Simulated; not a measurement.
# Pt3ZnHf2, r2SCAN: a self-consistent calculation at fixed positions

Program: an electronic-structure code (development build), plane waves with its own PAW datasets. The cell is a known structure type with other elements put in, then strained and with its atoms displaced. It was generated, and needn't be a real material.

## Input

Lengths are in Å, energies in eV and positions fractional. Keys for the starting density, mixing and convergence are left out.

```yaml
crystal:
  lattice:
    - [3.598579, 0.022353, -0.008711]
    - [0.022353, 3.610232, -0.03074]
    - [-0.019092, -0.06737, 8.007018]
  atoms:
    - { symbol: Pt, position: [0.448016, 0.505782, 0.009489] }
    - { symbol: Zn, position: [0.983973, 0.946184, 0.98514] }
    - { symbol: Hf, position: [0.002599, 0.45362, 0.734161] }
    - { symbol: Hf, position: [0.557713, 0.00545, 0.267475] }
    - { symbol: Pt, position: [0.033675, 0.479779, 0.394261] }
    - { symbol: Pt, position: [0.499933, 0.027787, 0.61958] }
kpoints:
  mp_grid: { grid: [5, 5, 3], shift: [0.5, 0.0, 0.5] }
magnetization:
  spin_polarized: false
scf:
  occupations: { method: fermi_dirac }
  lower_state_search: "off"
hamiltonian:
  pseudopotentials: { kind: paw }
  xc: r2scan
basis:
  ecutwfc: 500
```

## Result

- Free energy: -72405.8281 eV per cell, -12067.6380 eV per atom (its zero depends on the PAW datasets)
- Energy extrapolated to zero smearing: -72405.7761 eV per cell
- Valence electrons: 118
- k-points at the start of the run: 38
- Spin: not polarised

Electrons near each atom are the smooth valence density's integral over a sphere (radii in Å: Pt 1.40, Zn 1.40, Hf 1.40). The spheres may overlap, only waves up to 11 Å⁻¹ are summed, and the values aren't ionic charges.

| Atom | Electrons |
|---|---|
| Pt 1 | 17.28 |
| Zn 2 | 11.84 |
| Hf 3 | 24.21 |
| Hf 4 | 24.06 |
| Pt 5 | 17.17 |
| Pt 6 | 17.22 |

Long-wave Fourier components of the smooth valence density, as its integral over the cell times exp(-iG·r), in electrons:

| h k l | d, Å | Re | Im |
|---|---|---|---|
| 0 0 1 | 8.006 | -2.53 | 1.20 |
| 0 0 2 | 4.003 | -12.8 | 0.27 |
| 0 1 0 | 3.610 | -3.23 | -6.53 |
| 1 0 0 | 3.598 | -1.76 | 0.78 |
| 0 1 -1 | 3.312 | -7.94 | 25.8 |
| 1 0 -1 | 3.288 | -7.74 | -23.3 |
| 1 0 1 | 3.276 | 2.15 | 20.0 |
| 0 1 1 | 3.270 | 1.89 | -12.3 |
| 0 1 -2 | 2.704 | -2.84 | 17.5 |
| 1 0 -2 | 2.682 | -1.01 | -23.1 |
| 1 0 2 | 2.670 | -0.73 | 6.90 |
| 0 0 3 | 2.669 | 37.2 | -1.06 |
| 0 1 2 | 2.659 | -6.24 | -2.12 |
| 1 1 0 | 2.564 | -31.7 | 10.0 |

This state isn't known to be the ground state.
